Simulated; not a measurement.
# BiCsF6, PBE: a self-consistent calculation at fixed positions

Program: an electronic-structure code (development build), plane waves with its own PAW datasets. The cell is a known structure type with other elements put in, at an estimated volume. It was generated, and needn't be a real material.

## Input

Lengths are in Å, energies in eV and positions fractional. Keys for the starting density, mixing and convergence are left out.

```yaml
crystal:
  lattice:
    - [3.842217, 2.218302, 2.62027]
    - [-3.842217, 2.218302, 2.62027]
    - [0.0, -4.436615, 2.62027]
  atoms:
    - { symbol: Bi, position: [0.0, 0.0, 0.0] }
    - { symbol: Cs, position: [0.5, 0.5, 0.5] }
    - { symbol: F, position: [0.716, 0.789, 0.103] }
    - { symbol: F, position: [0.103, 0.716, 0.789] }
    - { symbol: F, position: [0.789, 0.103, 0.716] }
    - { symbol: F, position: [0.284, 0.211, 0.897] }
    - { symbol: F, position: [0.897, 0.284, 0.211] }
    - { symbol: F, position: [0.211, 0.897, 0.284] }
kpoints:
  mp_grid: { grid: [4, 4, 4], shift: [0.5, 0.5, 0.5] }
magnetization:
  spin_polarized: false
scf:
  occupations: { method: fermi_dirac }
  lower_state_search: "off"
hamiltonian:
  pseudopotentials: { kind: paw }
  xc: pbe
basis:
  ecutwfc: 420
```

## Result

- Free energy: -22916.6826 eV per cell, -2864.5853 eV per atom (its zero depends on the PAW datasets)
- Energy extrapolated to zero smearing: -22916.6826 eV per cell
- Valence electrons: 66
- k-points at the start of the run: 12
- Spin: not polarised

Electrons near each atom are the smooth valence density's integral over a sphere (radii in Å: Bi 1.40, Cs 1.40, F 0.96). The spheres may overlap, only waves up to 11 Å⁻¹ are summed, and the values aren't ionic charges.

| Atom | Electrons |
|---|---|
| Bi 1 | 14.34 |
| Cs 2 | 6.71 |
| F 3 | 6.78 |
| F 4 | 6.78 |
| F 5 | 6.78 |
| F 6 | 6.78 |
| F 7 | 6.78 |
| F 8 | 6.78 |

Long-wave Fourier components of the smooth valence density, as its integral over the cell times exp(-iG·r), in electrons:

| h k l | d, Å | Re | Im |
|---|---|---|---|
| 0 0 1 | 5.079 | 16.1 | 0.00 |
| 0 1 0 | 5.079 | 16.1 | 0.00 |
| 1 0 0 | 5.079 | 16.1 | 0.00 |
| 0 1 -1 | 3.842 | 10.9 | 0.00 |
| 1 0 -1 | 3.842 | 10.9 | 0.00 |
| 1 -1 0 | 3.842 | 10.9 | 0.00 |
| 1 0 1 | 3.384 | 14.7 | 0.00 |
| 1 1 0 | 3.384 | 14.7 | 0.00 |
| 0 1 1 | 3.384 | 14.7 | 0.00 |
| 1 1 -1 | 3.064 | 11.5 | 0.00 |
| 1 -1 1 | 3.064 | 11.5 | 0.00 |
| 1 -1 -1 | 3.064 | 11.5 | 0.00 |
| 1 1 1 | 2.620 | -19.0 | 0.00 |
| 0 0 2 | 2.540 | -6.58 | 0.00 |

This state isn't known to be the ground state.
